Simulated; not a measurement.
# Se6Tl4Sn2, PBE: a self-consistent calculation at fixed positions

Program: an electronic-structure code (development build), plane waves with its own PAW datasets. The cell is a known structure type with other elements put in, then strained and with its atoms displaced. It was generated, and needn't be a real material.

## Input

Lengths are in Å, energies in eV and positions fractional. Keys for the starting density, mixing and convergence are left out.

```yaml
crystal:
  lattice:
    - [0.040001, 3.924345, -0.014794]
    - [12.222297, -1.841997, 0.190233]
    - [0.435837, 0.033835, -7.680083]
  atoms:
    - { symbol: Se, position: [0.10063, 0.184716, 0.9839] }
    - { symbol: Se, position: [0.914691, 0.820821, 0.009448] }
    - { symbol: Tl, position: [0.513889, 0.005555, 0.75093] }
    - { symbol: Tl, position: [0.49667, 0.985792, 0.263279] }
    - { symbol: Tl, position: [0.318491, 0.670901, 0.789186] }
    - { symbol: Tl, position: [0.653515, 0.317809, 0.220224] }
    - { symbol: Sn, position: [0.147462, 0.302969, 0.716958] }
    - { symbol: Sn, position: [0.845674, 0.700082, 0.27462] }
    - { symbol: Se, position: [0.10726, 0.186371, 0.456988] }
    - { symbol: Se, position: [0.927306, 0.828586, 0.510714] }
    - { symbol: Se, position: [0.707249, 0.43623, 0.724205] }
    - { symbol: Se, position: [0.286147, 0.580273, 0.295862] }
kpoints:
  mp_grid: { grid: [5, 2, 3], shift: [0.5, 0.0, 0.0] }
magnetization:
  spin_polarized: false
scf:
  occupations: { method: fermi_dirac }
  lower_state_search: "off"
hamiltonian:
  pseudopotentials: { kind: paw }
  xc: pbe
basis:
  ecutwfc: 420
```

## Result

- Free energy: -90643.6247 eV per cell, -7553.6354 eV per atom (its zero depends on the PAW datasets)
- Energy extrapolated to zero smearing: -90643.6213 eV per cell
- Valence electrons: 176
- k-points at the start of the run: 16
- Spin: not polarised

Electrons near each atom are the smooth valence density's integral over a sphere (radii in Å: Se 1.40, Tl 1.40, Sn 1.40). The spheres may overlap, only waves up to 11 Å⁻¹ are summed, and the values aren't ionic charges.

| Atom | Electrons |
|---|---|
| Se 1 | 14.99 |
| Se 2 | 15.00 |
| Tl 3 | 11.11 |
| Tl 4 | 11.13 |
| Tl 5 | 11.13 |
| Tl 6 | 11.18 |
| Sn 7 | 12.37 |
| Sn 8 | 12.48 |
| Se 9 | 14.99 |
| Se 10 | 15.01 |
| Se 11 | 15.02 |
| Se 12 | 15.11 |

Long-wave Fourier components of the smooth valence density, as its integral over the cell times exp(-iG·r), in electrons:

| h k l | d, Å | Re | Im |
|---|---|---|---|
| 0 1 0 | 12.231 | 3.60 | 0.93 |
| 0 0 1 | 7.686 | -6.63 | -2.20 |
| 0 1 1 | 6.633 | 18.5 | -2.75 |
| 0 1 -1 | 6.389 | -10.7 | 2.42 |
| 0 2 0 | 6.116 | -29.9 | 1.20 |
| 0 2 1 | 4.886 | -22.4 | 4.89 |
| 0 2 -1 | 4.691 | 12.4 | -6.31 |
| 0 3 0 | 4.077 | -3.28 | 8.36 |
| 1 0 0 | 3.886 | 21.3 | -3.34 |
| 1 -1 0 | 3.862 | 21.8 | -1.45 |
| 0 0 2 | 3.843 | -24.7 | 10.1 |
| 0 1 2 | 3.711 | 28.9 | 1.38 |
| 0 3 1 | 3.665 | 20.1 | -4.99 |
| 0 1 -2 | 3.623 | 41.5 | -0.70 |

This state isn't known to be the ground state.
